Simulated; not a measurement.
# W3Al6, r2SCAN: a self-consistent calculation at fixed positions

Program: an electronic-structure code (development build), plane waves with its own PAW datasets. The cell is a slab in vacuum. It was generated, and needn't be a real material.

## Input

Lengths are in Å, energies in eV and positions fractional. Keys for the starting density, mixing and convergence are left out.

```yaml
crystal:
  lattice:
    - [4.785372, 0.0, 0.0]
    - [-2.3618, 7.975931, 0.0]
    - [0.0, 0.0, 15.758751]
  atoms:
    - { symbol: W, position: [0.453421, 0.170101, 0.02687] }
    - { symbol: W, position: [0.135415, 0.107148, 0.190209] }
    - { symbol: W, position: [0.72167, 0.725236, 0.157296] }
    - { symbol: Al, position: [0.025165, 0.307831, 0.0808] }
    - { symbol: Al, position: [0.614143, 0.013797, 0.134812] }
    - { symbol: Al, position: [0.634563, 0.538776, 0.019305] }
    - { symbol: Al, position: [0.59082, 0.382556, 0.152372] }
    - { symbol: Al, position: [0.083245, 0.912981, 0.046214] }
    - { symbol: Al, position: [0.162834, 0.616432, 0.09048] }
kpoints:
  mp_grid: { grid: [4, 3, 1], shift: [0.5, 0.5, 0.0] }
magnetization:
  spin_polarized: false
scf:
  occupations: { method: fermi_dirac }
  lower_state_search: "off"
hamiltonian:
  pseudopotentials: { kind: paw }
  xc: r2scan
basis:
  ecutwfc: 500
```

## Result

- Free energy: -34420.0558 eV per cell, -3824.4506 eV per atom (its zero depends on the PAW datasets)
- Energy extrapolated to zero smearing: -34419.9107 eV per cell
- Valence electrons: 60
- k-points at the start of the run: 6
- Spin: not polarised

Electrons near each atom are the smooth valence density's integral over a sphere (radii in Å: W 1.40, Al 1.40). The spheres may overlap, only waves up to 11 Å⁻¹ are summed, and the values aren't ionic charges.

| Atom | Electrons |
|---|---|
| W 1 | 12.50 |
| W 2 | 12.28 |
| W 3 | 12.29 |
| Al 4 | 2.33 |
| Al 5 | 2.48 |
| Al 6 | 2.07 |
| Al 7 | 2.26 |
| Al 8 | 2.30 |
| Al 9 | 2.17 |

Long-wave Fourier components of the smooth valence density, as its integral over the cell times exp(-iG·r), in electrons:

| h k l | d, Å | Re | Im |
|---|---|---|---|
| 0 0 1 | 15.759 | 39.9 | -34.9 |
| 0 1 0 | 7.976 | 11.7 | -7.12 |
| 0 0 2 | 7.879 | 3.21 | -35.3 |
| 0 1 1 | 7.116 | 6.46 | -14.4 |
| 0 1 -1 | 7.116 | 6.50 | 0.93 |
| 0 1 2 | 5.605 | -0.66 | -13.1 |
| 0 1 -2 | 5.605 | -2.68 | -1.81 |
| 0 0 3 | 5.253 | -12.1 | -10.1 |
| 1 0 0 | 4.588 | -4.86 | 0.05 |
| 1 -1 0 | 4.579 | 17.7 | -12.5 |
| 1 0 1 | 4.405 | -6.04 | -2.46 |
| 1 0 -1 | 4.405 | -8.69 | 2.34 |
| 1 -1 1 | 4.397 | 3.90 | -27.0 |
| 1 -1 -1 | 4.397 | 10.5 | 5.21 |

This state isn't known to be the ground state.
